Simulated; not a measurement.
# CoP, PBE +U: a self-consistent calculation at fixed positions

Program: an electronic-structure code (development build), plane waves with its own PAW datasets. The cell is a known structure type with other elements put in, at an estimated volume. It was generated, and needn't be a real material.

## Input

Lengths are in Å, energies in eV and positions fractional. Keys for the starting density, mixing and convergence are left out.

```yaml
crystal:
  lattice:
    - [0.0, 2.67459214, 2.67459214]
    - [2.67459214, 0.0, 2.67459214]
    - [2.67459214, 2.67459214, 0.0]
  atoms:
    - { symbol: Co, position: [0.0, 0.0, 0.0], spin: 4.0 }
    - { symbol: P, position: [0.25, 0.25, 0.25] }
kpoints:
  mp_grid: { grid: [6, 6, 6], shift: [0.0, 0.0, 0.0] }
magnetization:
  spin_polarized: true
scf:
  occupations: { method: gaussian, width: 0.0276 }
hamiltonian:
  pseudopotentials: { kind: paw }
  xc: pbe
  hubbard:
    projectors: all-electron-ortho-atomic
    sites: [{ species: Co, l: d, u_eff: 4.89 }]
basis:
  ecutwfc: 420
```

## Result

- Free energy: -5878.9249 eV per cell, -2939.4624 eV per atom (its zero depends on the PAW datasets)
- Energy extrapolated to zero smearing: -5878.9244 eV per cell
- Valence electrons: 22
- k-points at the start of the run: 16
- Spin: collinear
- Total spin moment of the cell: about 2.0 μB

Electrons near each atom are the smooth valence density's integral over a sphere (radii in Å: Co 1.39, P 1.39). The spheres may overlap, only waves up to 11 Å⁻¹ are summed, and the values aren't ionic charges. The spin moments are the program's own, from other spheres that don't overlap.

| Atom | Electrons | Spin moment, μB |
|---|---|---|
| Co 1 | 16.57 | 2.18 |
| P 2 | 4.59 | -0.23 |

Eigenvalues of the Hubbard occupation matrices (spin up; spin down):

- Co 1 3d: 0.97 0.97 0.97 0.98 0.98; 0.21 0.21 0.21 0.98 0.98

Long-wave Fourier components of the smooth valence density, as its integral over the cell times exp(-iG·r), in electrons:

| h k l | d, Å | Re | Im |
|---|---|---|---|
| 0 0 1 | 3.088 | 12.6 | -1.90 |
| 0 1 0 | 3.088 | 12.6 | -1.90 |
| 1 0 0 | 3.088 | 12.6 | -1.90 |
| 1 1 1 | 3.088 | 12.6 | 1.90 |
| 0 1 1 | 2.675 | 10.4 | 0.00 |
| 1 0 1 | 2.675 | 10.4 | 0.00 |
| 1 1 0 | 2.675 | 10.4 | 0.00 |
| 1 2 1 | 1.891 | 9.25 | 0.00 |
| 2 1 1 | 1.891 | 9.25 | 0.00 |
| 0 1 -1 | 1.891 | 9.25 | 0.00 |
| 1 0 -1 | 1.891 | 9.25 | 0.00 |
| 1 1 2 | 1.891 | 9.25 | 0.00 |
| 1 -1 0 | 1.891 | 9.25 | 0.00 |
| 0 1 2 | 1.613 | 7.71 | -0.16 |

This state isn't known to be the ground state.
